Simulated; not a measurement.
# PbS8Mo6, PBE: a self-consistent calculation at fixed positions

Program: an electronic-structure code (development build), plane waves with its own PAW datasets. The cell is a crystal's, with a point defect. It was generated, and needn't be a real material.

## Input

Lengths are in Å, energies in eV and positions fractional. Keys for the starting density, mixing and convergence are left out.

```yaml
crystal:
  lattice:
    - [4.492913, 2.575315, 3.711627]
    - [-4.542681, 2.556048, 3.785051]
    - [-0.04157, -5.200491, 3.796458]
  atoms:
    - { symbol: Pb, position: [0.23801, 0.25256, 0.256665] }
    - { symbol: S, position: [0.763488, 0.761198, 0.746789] }
    - { symbol: S, position: [0.388459, 0.125524, 0.728994] }
    - { symbol: S, position: [0.748308, 0.375744, 0.127609] }
    - { symbol: S, position: [0.116772, 0.744819, 0.395027] }
    - { symbol: S, position: [0.618895, 0.880139, 0.252048] }
    - { symbol: S, position: [0.251263, 0.620974, 0.886264] }
    - { symbol: S, position: [0.886199, 0.253428, 0.623233] }
    - { symbol: S, position: [0.015407, 0.004771, 0.996467] }
    - { symbol: Mo, position: [0.236876, 0.405985, 0.566588] }
    - { symbol: Mo, position: [0.565455, 0.226636, 0.414299] }
    - { symbol: Mo, position: [0.41791, 0.559668, 0.225887] }
    - { symbol: Mo, position: [0.780434, 0.587704, 0.433218] }
    - { symbol: Mo, position: [0.435421, 0.767413, 0.584881] }
    - { symbol: Mo, position: [0.590987, 0.43213, 0.787804] }
kpoints:
  mp_grid: { grid: [3, 3, 3], shift: [0.5, 0.0, 0.0] }
magnetization:
  spin_polarized: false
scf:
  occupations: { method: fermi_dirac }
  lower_state_search: "off"
hamiltonian:
  pseudopotentials: { kind: paw }
  xc: pbe
basis:
  ecutwfc: 420
```

## Result

- Free energy: -48858.6976 eV per cell, -3257.2465 eV per atom (its zero depends on the PAW datasets)
- Energy extrapolated to zero smearing: -48858.5459 eV per cell
- Valence electrons: 146
- k-points at the start of the run: 14
- Spin: not polarised

Electrons near each atom are the smooth valence density's integral over a sphere (radii in Å: Pb 1.40, S 1.32, Mo 1.40). The spheres may overlap, only waves up to 11 Å⁻¹ are summed, and the values aren't ionic charges.

| Atom | Electrons |
|---|---|
| Pb 1 | 12.85 |
| S 2 | 5.56 |
| S 3 | 5.68 |
| S 4 | 5.60 |
| S 5 | 5.55 |
| S 6 | 5.50 |
| S 7 | 5.48 |
| S 8 | 5.50 |
| S 9 | 5.01 |
| Mo 10 | 13.51 |
| Mo 11 | 13.39 |
| Mo 12 | 13.34 |
| Mo 13 | 13.10 |
| Mo 14 | 13.09 |
| Mo 15 | 13.01 |

Long-wave Fourier components of the smooth valence density, as its integral over the cell times exp(-iG·r), in electrons:

| h k l | d, Å | Re | Im |
|---|---|---|---|
| 0 1 0 | 6.439 | -34.7 | -8.18 |
| 0 0 1 | 6.436 | -34.8 | -6.97 |
| 1 0 0 | 6.371 | -33.3 | -6.80 |
| 0 1 1 | 4.623 | 4.83 | 1.18 |
| 1 0 1 | 4.556 | 5.87 | 0.94 |
| 1 1 0 | 4.540 | 5.82 | 0.54 |
| 1 -1 0 | 4.517 | 17.2 | -0.32 |
| 1 0 -1 | 4.500 | 15.3 | 1.01 |
| 0 1 -1 | 4.484 | 15.1 | -0.61 |
| 1 1 1 | 3.764 | 19.6 | 4.59 |
| 1 -1 -1 | 3.720 | 5.27 | 5.67 |
| 1 -1 1 | 3.676 | 6.62 | -5.57 |
| 1 1 -1 | 3.658 | 9.64 | -6.80 |
| 0 2 0 | 3.219 | -11.0 | 0.72 |

This state isn't known to be the ground state.
